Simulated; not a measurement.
# PtNa5O6, LDA: a self-consistent calculation at fixed positions

Program: an electronic-structure code (development build), plane waves with its own PAW datasets. The cell is a slab in vacuum. It was generated, and needn't be a real material.

## Input

Lengths are in Å, energies in eV and positions fractional. Keys for the starting density, mixing and convergence are left out.

```yaml
crystal:
  lattice:
    - [5.732777, 0.0, 0.0]
    - [0.999249, -5.739652, 0.0]
    - [0.0, 0.0, 19.14214511]
  atoms:
    - { symbol: Pt, position: [0.001155, 0.016464, 0.38806513] }
    - { symbol: Na, position: [0.192598, 0.993779, 0.55196003] }
    - { symbol: Na, position: [0.082369, 0.495828, 0.47187174] }
    - { symbol: Na, position: [0.658661, 0.248638, 0.50970488] }
    - { symbol: Na, position: [0.783307, 0.721817, 0.59654662] }
    - { symbol: Na, position: [0.583744, 0.739035, 0.43752208] }
    - { symbol: O, position: [0.402652, 0.586635, 0.53668963] }
    - { symbol: O, position: [0.822991, 0.337671, 0.40243456] }
    - { symbol: O, position: [0.896309, 0.883283, 0.46625583] }
    - { symbol: O, position: [0.465901, 0.138247, 0.61193488] }
    - { symbol: O, position: [0.028292, 0.354107, 0.57840933] }
    - { symbol: O, position: [0.275406, 0.109368, 0.44037701] }
kpoints:
  mp_grid: { grid: [3, 3, 1], shift: [0.5, 0.0, 0.0] }
magnetization:
  spin_polarized: false
scf:
  occupations: { method: fermi_dirac }
hamiltonian:
  pseudopotentials: { kind: paw }
  xc: lda
basis:
  ecutwfc: 420
efield:
  axis: 3
  dipole_correction: true
```

## Result

- Free energy: -22895.9513 eV per cell, -1907.9959 eV per atom (its zero depends on the PAW datasets)
- Energy extrapolated to zero smearing: -22895.7016 eV per cell
- Valence electrons: 99
- k-points at the start of the run: 5
- Spin: not polarised

Electrons near each atom are the smooth valence density's integral over a sphere (radii in Å: Pt 1.40, Na 1.40, O 0.95). The spheres may overlap, only waves up to 11 Å⁻¹ are summed, and the values aren't ionic charges.

| Atom | Electrons |
|---|---|
| Pt 1 | 17.13 |
| Na 2 | 8.51 |
| Na 3 | 8.53 |
| Na 4 | 8.41 |
| Na 5 | 8.18 |
| Na 6 | 8.38 |
| O 7 | 5.34 |
| O 8 | 5.47 |
| O 9 | 5.64 |
| O 10 | 5.23 |
| O 11 | 5.31 |
| O 12 | 5.45 |

Long-wave Fourier components of the smooth valence density, as its integral over the cell times exp(-iG·r), in electrons:

| h k l | d, Å | Re | Im |
|---|---|---|---|
| 0 0 1 | 19.142 | -87.0 | -6.72 |
| 0 0 2 | 9.571 | 56.4 | 10.0 |
| 0 0 3 | 6.381 | -20.3 | -8.75 |
| 0 1 0 | 5.740 | 14.1 | -4.51 |
| 1 0 0 | 5.648 | 16.7 | 4.23 |
| 0 1 1 | 5.498 | -11.2 | -4.06 |
| 0 1 -1 | 5.498 | -9.13 | 10.9 |
| 1 0 1 | 5.417 | -11.2 | -13.7 |
| 1 0 -1 | 5.417 | -15.3 | 7.90 |
| 0 1 2 | 4.922 | 1.95 | 10.0 |
| 0 1 -2 | 4.922 | -0.40 | -12.0 |
| 1 0 2 | 4.864 | 1.06 | 15.1 |
| 1 0 -2 | 4.864 | 8.37 | -15.9 |
| 0 0 4 | 4.785 | -7.95 | 4.78 |

This state isn't known to be the ground state.
